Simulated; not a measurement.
# BaB2O5Cu, PBE: a self-consistent calculation at fixed positions

Program: an electronic-structure code (development build), plane waves with its own PAW datasets. The cell matches entry 1510883 of the Crystallography Open Database, at 1.029 times its volume per atom.

## Input

Lengths are in Å, energies in eV and positions fractional. Keys for the starting density, mixing and convergence are left out.

```yaml
crystal:
  lattice:
    - [3.27308, 4.625718, 0.0]
    - [3.27308, -4.625718, 0.0]
    - [0.428736, 0.0, -3.985456]
  atoms:
    - { symbol: Ba, position: [0.0, 0.0, 0.0] }
    - { symbol: B, position: [0.4879, 0.8705, 0.6] }
    - { symbol: B, position: [0.1295, 0.5121, 0.4] }
    - { symbol: O, position: [0.238, 0.762, 0.5] }
    - { symbol: O, position: [0.5411, 0.0853, 0.757] }
    - { symbol: O, position: [0.9147, 0.4589, 0.243] }
    - { symbol: O, position: [0.6666, 0.7608, 0.535] }
    - { symbol: O, position: [0.2392, 0.3334, 0.465] }
    - { symbol: Cu, position: [0.5898, 0.4102, 0.5] }
kpoints:
  mp_grid: { grid: [4, 4, 5], shift: [0.0, 0.0, 0.0] }
magnetization:
  spin_polarized: false
scf:
  occupations: { method: fermi_dirac }
  lower_state_search: "off"
hamiltonian:
  pseudopotentials: { kind: paw }
  xc: pbe
basis:
  ecutwfc: 420
```

## Result

- Free energy: -15731.0011 eV per cell, -1747.8890 eV per atom (its zero depends on the PAW datasets)
- Energy extrapolated to zero smearing: -15730.9373 eV per cell
- Valence electrons: 65
- k-points at the start of the run: 27
- Spin: not polarised

Electrons near each atom are the smooth valence density's integral over a sphere (radii in Å: Ba 1.40, B 1.15, O 0.95, Cu 1.40). The spheres may overlap, only waves up to 11 Å⁻¹ are summed, and the values aren't ionic charges.

| Atom | Electrons |
|---|---|
| Ba 1 | 7.35 |
| B 2 | 5.22 |
| B 3 | 5.22 |
| O 4 | 5.96 |
| O 5 | 5.85 |
| O 6 | 5.85 |
| O 7 | 5.86 |
| O 8 | 5.86 |
| Cu 9 | 19.03 |

Long-wave Fourier components of the smooth valence density, as its integral over the cell times exp(-iG·r), in electrons:

| h k l | d, Å | Re | Im |
|---|---|---|---|
| 0 1 0 | 5.323 | -11.0 | -5.52 |
| 1 0 0 | 5.323 | -11.0 | 5.52 |
| 1 -1 0 | 4.626 | 3.54 | -10.3 |
| 0 0 1 | 3.986 | -28.3 | 0.00 |
| 0 1 1 | 3.333 | 17.6 | 12.4 |
| 1 0 1 | 3.333 | 17.6 | -12.4 |
| 1 1 0 | 3.254 | 6.77 | 0.00 |
| 0 1 -1 | 3.064 | 18.9 | -8.53 |
| 1 0 -1 | 3.064 | 18.9 | 8.53 |
| 1 -1 1 | 3.019 | -4.64 | 7.38 |
| 1 -1 -1 | 3.019 | -4.64 | 7.38 |
| 1 -2 0 | 2.787 | 4.55 | 13.9 |
| 2 -1 0 | 2.787 | 4.55 | 13.9 |
| 1 1 1 | 2.664 | -11.5 | 0.00 |

This state isn't known to be the ground state.
